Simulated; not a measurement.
# I2Si2H8, PBE with spin-orbit coupling: a self-consistent calculation at fixed positions

Program: an electronic-structure code (development build), plane waves with its own PAW datasets. The cell is a known structure type with other elements put in, at an estimated volume. It was generated, and needn't be a real material.

## Input

Lengths are in Å, energies in eV and positions fractional. Keys for the starting density, mixing and convergence are left out.

```yaml
crystal:
  lattice:
    - [5.777896, 0.0, 0.0]
    - [0.0, 5.777896, 0.0]
    - [0.0, 0.0, 4.044528]
  atoms:
    - { symbol: I, position: [0.0, 0.5, 0.524] }
    - { symbol: I, position: [0.5, 0.0, 0.476] }
    - { symbol: Si, position: [0.0, 0.0, 0.0] }
    - { symbol: Si, position: [0.5, 0.5, 0.0] }
    - { symbol: H, position: [0.0, 0.149, 0.149] }
    - { symbol: H, position: [0.351, 0.5, 0.149] }
    - { symbol: H, position: [0.0, 0.851, 0.149] }
    - { symbol: H, position: [0.649, 0.5, 0.149] }
    - { symbol: H, position: [0.5, 0.351, 0.851] }
    - { symbol: H, position: [0.851, 0.0, 0.851] }
    - { symbol: H, position: [0.5, 0.649, 0.851] }
    - { symbol: H, position: [0.149, 0.0, 0.851] }
kpoints:
  mp_grid: { grid: [3, 3, 5], shift: [0.0, 0.0, 0.5] }
magnetization:
  noncollinear: true
  spin_orbit: true
scf:
  occupations: { method: fermi_dirac }
hamiltonian:
  pseudopotentials: { kind: paw_fr }
  xc: pbe
basis:
  ecutwfc: 420
```

## Result

- Free energy: -16398.8203 eV per cell, -1366.5684 eV per atom (its zero depends on the PAW datasets)
- Energy extrapolated to zero smearing: -16398.7030 eV per cell
- Valence electrons: 50
- k-points at the start of the run: 9
- Spin: spinor wavefunctions, with every site's spin moment under 0.01 μB

Electrons near each atom are the smooth valence density's integral over a sphere (radii in Å: I 1.40, Si 1.40, H 0.66). The spheres may overlap, only waves up to 11 Å⁻¹ are summed, and the values aren't ionic charges.

| Atom | Electrons |
|---|---|
| I 1 | 14.98 |
| I 2 | 14.98 |
| Si 3 | 5.95 |
| Si 4 | 5.95 |
| H 5 | 1.04 |
| H 6 | 1.04 |
| H 7 | 1.04 |
| H 8 | 1.04 |
| H 9 | 1.04 |
| H 10 | 1.04 |
| H 11 | 1.04 |
| H 12 | 1.04 |

Long-wave Fourier components of the smooth valence density, as its integral over the cell times exp(-iG·r), in electrons:

| h k l | d, Å | Re | Im |
|---|---|---|---|
| 1 1 0 | 4.086 | -16.8 | 0.00 |
| 1 -1 0 | 4.086 | -16.8 | 0.00 |
| 0 0 1 | 4.045 | -16.5 | 0.00 |
| 0 1 1 | 3.313 | 0.00 | -2.20 |
| 0 1 -1 | 3.313 | 0.00 | 2.20 |
| 1 0 1 | 3.313 | 0.00 | 2.20 |
| 1 0 -1 | 3.313 | 0.00 | -2.20 |
| 0 2 0 | 2.889 | 23.7 | 0.00 |
| 2 0 0 | 2.889 | 23.7 | 0.00 |
| 1 1 1 | 2.874 | 23.4 | 0.00 |
| 1 1 -1 | 2.874 | 23.4 | 0.00 |
| 1 -1 1 | 2.874 | 23.4 | 0.00 |
| 1 -1 -1 | 2.874 | 23.4 | 0.00 |
| 0 2 1 | 2.351 | -13.5 | 0.00 |

This state isn't known to be the ground state.
